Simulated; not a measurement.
# RuO2, PBE: a self-consistent calculation at fixed positions

Program: an electronic-structure code (development build), plane waves with its own PAW datasets. The cell is a known structure type with other elements put in, at an estimated volume. It was generated, and needn't be a real material.

## Input

Lengths are in Å, energies in eV and positions fractional. Keys for the starting density, mixing and convergence are left out.

```yaml
crystal:
  lattice:
    - [0.0, 2.350875, 2.350875]
    - [2.350875, 0.0, 2.350875]
    - [2.350875, 2.350875, 0.0]
  atoms:
    - { symbol: Ru, position: [0.0, 0.0, 0.0] }
    - { symbol: O, position: [0.25, 0.25, 0.25] }
    - { symbol: O, position: [0.75, 0.75, 0.75] }
kpoints:
  mp_grid: { grid: [7, 7, 7], shift: [0.0, 0.0, 0.0] }
magnetization:
  spin_polarized: false
scf:
  occupations: { method: fermi_dirac }
  lower_state_search: "off"
hamiltonian:
  pseudopotentials: { kind: paw }
  xc: pbe
basis:
  ecutwfc: 420
```

## Result

- Free energy: -7010.9024 eV per cell, -2336.9675 eV per atom (its zero depends on the PAW datasets)
- Energy extrapolated to zero smearing: -7010.9013 eV per cell
- Valence electrons: 28
- k-points at the start of the run: 20
- Spin: not polarised

Electrons near each atom are the smooth valence density's integral over a sphere (radii in Å: Ru 1.40, O 0.95). The spheres may overlap, only waves up to 11 Å⁻¹ are summed, and the values aren't ionic charges.

| Atom | Electrons |
|---|---|
| Ru 1 | 15.88 |
| O 2 | 5.79 |
| O 3 | 5.79 |

Long-wave Fourier components of the smooth valence density, as the integral over the cell of the density times exp(-iG·r), in electrons:

| h k l | d, Å | Re | Im |
|---|---|---|---|
| 0 0 1 | 2.715 | 8.66 | 0.00 |
| 0 1 0 | 2.715 | 8.66 | 0.00 |
| 1 0 0 | 2.715 | 8.66 | 0.00 |
| 1 1 1 | 2.715 | 8.66 | 0.00 |
| 0 1 1 | 2.351 | 0.09 | 0.00 |
| 1 0 1 | 2.351 | 0.09 | 0.00 |
| 1 1 0 | 2.351 | 0.09 | 0.00 |
| 0 1 -1 | 1.662 | 8.49 | 0.00 |
| 1 0 -1 | 1.662 | 8.49 | 0.00 |
| 1 1 2 | 1.662 | 8.49 | 0.00 |
| 1 -1 0 | 1.662 | 8.49 | 0.00 |
| 1 2 1 | 1.662 | 8.49 | 0.00 |
| 2 1 1 | 1.662 | 8.49 | 0.00 |
| 0 1 2 | 1.418 | 2.64 | 0.00 |

This state isn't known to be the ground state.
